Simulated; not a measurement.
# OK, r2SCAN: a self-consistent calculation at fixed positions

Program: an electronic-structure code (development build), plane waves with its own PAW datasets. The cell is a known structure type with other elements put in, at an estimated volume. It was generated, and needn't be a real material.

## Input

Lengths are in Å, energies in eV and positions fractional. Keys for the starting density, mixing and convergence are left out.

```yaml
crystal:
  lattice:
    - [0.0, 2.78528, 2.78528]
    - [2.78528, 0.0, 2.78528]
    - [2.78528, 2.78528, 0.0]
  atoms:
    - { symbol: O, position: [0.5, 0.5, 0.5] }
    - { symbol: K, position: [0.0, 0.0, 0.0] }
kpoints:
  mp_grid: { grid: [6, 6, 6], shift: [0.0, 0.0, 0.0] }
magnetization:
  spin_polarized: false
scf:
  occupations: { method: fermi_dirac, width: 0.0108 }
  lower_state_search: "off"
hamiltonian:
  pseudopotentials: { kind: paw }
  xc: r2scan
basis:
  ecutwfc: 500
```

## Result

- Free energy: -2109.2968 eV per cell, -1054.6484 eV per atom (its zero depends on the PAW datasets)
- Energy extrapolated to zero smearing: -2109.2945 eV per cell
- Valence electrons: 15
- k-points at the start of the run: 16
- Spin: not polarised

Electrons near each atom are the smooth valence density's integral over a sphere (radii in Å: O 0.95, K 1.40). The spheres may overlap, only waves up to 11 Å⁻¹ are summed, and the values aren't ionic charges.

| Atom | Electrons |
|---|---|
| O 1 | 5.36 |
| K 2 | 7.86 |

Long-wave Fourier components of the smooth valence density, as the integral over the cell of the density times exp(-iG·r), in electrons:

| h k l | d, Å | Re | Im |
|---|---|---|---|
| 0 0 1 | 3.216 | 0.71 | 0.00 |
| 0 1 0 | 3.216 | 0.71 | 0.00 |
| 1 0 0 | 3.216 | 0.71 | 0.00 |
| 1 1 1 | 3.216 | 0.71 | 0.00 |
| 0 1 1 | 2.785 | 8.95 | 0.00 |
| 1 0 1 | 2.785 | 8.95 | 0.00 |
| 1 1 0 | 2.785 | 8.95 | 0.00 |
| 1 2 1 | 1.970 | 5.69 | 0.00 |
| 2 1 1 | 1.970 | 5.69 | 0.00 |
| 0 1 -1 | 1.970 | 5.69 | 0.00 |
| 1 0 -1 | 1.970 | 5.69 | 0.00 |
| 1 1 2 | 1.970 | 5.69 | 0.00 |
| 1 -1 0 | 1.970 | 5.69 | 0.00 |
| 0 1 2 | 1.680 | -0.21 | 0.00 |

This state isn't known to be the ground state.
